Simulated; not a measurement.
# Ru4La2, a composed functional: a self-consistent calculation at fixed positions

Program: an electronic-structure code (development build), plane waves with its own PAW datasets. The cell matches entry 1539030 of the Crystallography Open Database, at 1.018 times its volume per atom.

## Input

Lengths are in Å, energies in eV and positions fractional. Keys for the starting density, mixing and convergence are left out.

```yaml
crystal:
  lattice:
    - [0.0, 3.87409704, 3.87409704]
    - [3.87409704, 0.0, 3.87409704]
    - [3.87409704, 3.87409704, 0.0]
  atoms:
    - { symbol: Ru, position: [0.625, 0.625, 0.625] }
    - { symbol: Ru, position: [0.125, 0.625, 0.625] }
    - { symbol: Ru, position: [0.625, 0.625, 0.125] }
    - { symbol: Ru, position: [0.625, 0.125, 0.625] }
    - { symbol: La, position: [0.0, 0.0, 0.0] }
    - { symbol: La, position: [0.25, 0.25, 0.25] }
kpoints:
  mp_grid: { grid: [4, 4, 4], shift: [0.0, 0.0, 0.0] }
magnetization:
  spin_polarized: false
scf:
  occupations: { method: fermi_dirac }
  lower_state_search: "off"
hamiltonian:
  pseudopotentials: { kind: paw }
  xc:
    exchange: { pbe: { weight: 1.0, kappa: 1.101, mu: 0.2139 } }
    correlation: pbesol
basis:
  ecutwfc: 420
```

## Result

- Free energy: -36067.8804 eV per cell, -6011.3134 eV per atom (its zero depends on the PAW datasets)
- Energy extrapolated to zero smearing: -36067.7240 eV per cell
- Valence electrons: 86
- k-points at the start of the run: 8
- Spin: not polarised

Electrons near each atom are the smooth valence density's integral over a sphere (radii in Å: Ru 1.40, La 1.40). The spheres may overlap, only waves up to 11 Å⁻¹ are summed, and the values aren't ionic charges.

| Atom | Electrons |
|---|---|
| Ru 1 | 15.15 |
| Ru 2 | 15.15 |
| Ru 3 | 15.15 |
| Ru 4 | 15.15 |
| La 5 | 8.39 |
| La 6 | 8.39 |

Long-wave Fourier components of the smooth valence density, as its integral over the cell times exp(-iG·r), in electrons:

| h k l | d, Å | Re | Im |
|---|---|---|---|
| 0 0 1 | 4.473 | -11.1 | 11.1 |
| 0 1 0 | 4.473 | -11.1 | 11.1 |
| 1 0 0 | 4.473 | -11.1 | 11.1 |
| 1 1 1 | 4.473 | -11.1 | -11.1 |
| 0 1 -1 | 2.739 | 6.61 | 0.00 |
| 1 0 -1 | 2.739 | 6.61 | 0.00 |
| 1 1 2 | 2.739 | 6.61 | 0.00 |
| 1 -1 0 | 2.739 | 6.61 | 0.00 |
| 1 2 1 | 2.739 | 6.61 | 0.00 |
| 2 1 1 | 2.739 | 6.61 | 0.00 |
| 1 1 -1 | 2.336 | 12.7 | -12.7 |
| 1 2 0 | 2.336 | 12.7 | 12.7 |
| 2 1 0 | 2.336 | 12.7 | 12.7 |
| 2 2 1 | 2.336 | 12.7 | -12.7 |

This state isn't known to be the ground state.
